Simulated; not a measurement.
# PbO3V, PBE0: a self-consistent calculation at fixed positions

Program: an electronic-structure code (development build), plane waves with its own PAW datasets. The cell is a crystal's, with a point defect. It was generated, and needn't be a real material.

## Input

Lengths are in Å, energies in eV and positions fractional. Keys for the starting density, mixing and convergence are left out.

```yaml
crystal:
  lattice:
    - [3.842186, -0.019141, 0.143224]
    - [-0.019141, 3.896605, -0.075461]
    - [0.175105, -0.092258, 4.67436]
  atoms:
    - { symbol: Pb, position: [0.044006, 0.017058, 0.012994] }
    - { symbol: O, position: [0.504165, 0.489178, 0.561175] }
    - { symbol: O, position: [0.50693, 0.502688, 0.193008] }
    - { symbol: O, position: [0.468846, 0.965408, 0.734612] }
    - { symbol: V, position: [0.006008, 0.52585, 0.698304], spin: 2.0 }
kpoints:
  mp_grid: { grid: [3, 3, 2], shift: [0, 0, 0] }
magnetization:
  spin_polarized: true
scf:
  occupations: { method: fermi_dirac }
hamiltonian:
  pseudopotentials: { kind: paw }
  xc: pbe0
basis:
  ecutwfc: 420
```

## Result

The hybrid ran on the mesh above. Its free energy and density were then corrected to a 5×5×4 mesh, by adding the change that a PBE run showed between the two meshes.

- Free energy: -16509.7212 eV per cell, -3301.9442 eV per atom (its zero depends on the PAW datasets)
- Valence electrons: 45
- k-points at the start of the run: 10
- Spin: collinear
- Total spin moment of the cell: about 3.0 μB

Electrons near each atom are the smooth valence density's integral over a sphere (radii in Å: Pb 1.40, O 0.95, V 1.40). The spheres may overlap, only waves up to 11 Å⁻¹ are summed, and the values aren't ionic charges. The spin moments are the program's own, from other spheres that don't overlap.

| Atom | Electrons | Spin moment, μB |
|---|---|---|
| Pb 1 | 12.29 | 0.04 |
| O 2 | 5.52 | -0.51 |
| O 3 | 5.40 | 0.33 |
| O 4 | 5.58 | -0.38 |
| V 5 | 12.35 | 2.14 |

Long-wave Fourier components of the smooth valence density, as its integral over the cell times exp(-iG·r), in electrons:

| h k l | d, Å | Re | Im |
|---|---|---|---|
| 0 0 1 | 4.662 | 3.55 | 11.3 |
| 0 1 0 | 3.894 | -5.23 | 1.39 |
| 1 0 0 | 3.834 | 3.62 | -3.47 |
| 1 0 1 | 3.076 | 8.89 | 3.71 |
| 0 1 -1 | 3.047 | 14.3 | 0.59 |
| 0 1 1 | 2.934 | 9.72 | -2.58 |
| 1 0 -1 | 2.859 | 5.97 | -7.06 |
| 1 -1 0 | 2.743 | 2.75 | -2.45 |
| 1 1 0 | 2.722 | 2.79 | -2.61 |
| 1 -1 1 | 2.452 | 7.08 | -13.4 |
| 1 1 1 | 2.377 | 5.43 | -14.9 |
| 0 0 2 | 2.331 | -3.73 | -10.7 |
| 1 1 -1 | 2.324 | 5.80 | 9.47 |
| 1 -1 -1 | 2.285 | 5.04 | 11.9 |

This state isn't known to be the ground state. A hybrid can settle in a wrong state on a partly filled d or f shell, so these values are doubtful.
